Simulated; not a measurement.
# LiAu, PBEsol: a self-consistent calculation at fixed positions

Program: an electronic-structure code (development build), plane waves with its own PAW datasets. The cell is a crystal's, with a point defect. It was generated, and needn't be a real material.

## Input

Lengths are in Å, energies in eV and positions fractional. Keys for the starting density, mixing and convergence are left out.

```yaml
crystal:
  lattice:
    - [1.438382, 2.524045, 0.012061]
    - [-1.472072, 2.543497, -0.020515]
    - [0.048625, -0.007286, 4.342103]
  atoms:
    - { symbol: Li, position: [0.055486, 0.915407, 0.072527] }
    - { symbol: Au, position: [0.336066, 0.339422, 0.57143] }
kpoints:
  mp_grid: { grid: [7, 7, 4], shift: [0.0, 0.5, 0.0] }
magnetization:
  spin_polarized: false
scf:
  occupations: { method: fermi_dirac, width: 0.0206 }
  lower_state_search: "off"
hamiltonian:
  pseudopotentials: { kind: paw }
  xc: pbesol
basis:
  ecutwfc: 420
```

## Result

- Free energy: -13210.8009 eV per cell, -6605.4004 eV per atom (its zero depends on the PAW datasets)
- Energy extrapolated to zero smearing: -13210.8001 eV per cell
- Valence electrons: 22
- k-points at the start of the run: 99
- Spin: not polarised

Electrons near each atom are the smooth valence density's integral over a sphere (radii in Å: Li 1.40, Au 1.40). The spheres may overlap, only waves up to 11 Å⁻¹ are summed, and the values aren't ionic charges.

| Atom | Electrons |
|---|---|
| Li 1 | 2.84 |
| Au 2 | 17.82 |

Long-wave Fourier components of the smooth valence density, as its integral over the cell times exp(-iG·r), in electrons:

| h k l | d, Å | Re | Im |
|---|---|---|---|
| 0 0 1 | 4.341 | -11.4 | 5.50 |
| 0 1 0 | 2.538 | -3.79 | -7.45 |
| 1 1 0 | 2.534 | -2.76 | 9.07 |
| 1 0 0 | 2.509 | -3.41 | -8.90 |
| 0 1 -1 | 2.211 | 1.79 | 9.47 |
| 1 1 -1 | 2.191 | 7.70 | -4.01 |
| 1 0 1 | 2.189 | 7.86 | 3.33 |
| 1 1 1 | 2.185 | 1.66 | -8.50 |
| 0 1 1 | 2.171 | 8.32 | 4.37 |
| 0 0 2 | 2.171 | 5.89 | -7.42 |
| 1 0 -1 | 2.156 | 2.27 | 8.06 |
| 0 1 -2 | 1.667 | 1.80 | -3.32 |
| 1 0 2 | 1.656 | -4.40 | -1.91 |
| 1 1 -2 | 1.651 | -4.10 | 2.16 |

This state isn't known to be the ground state.
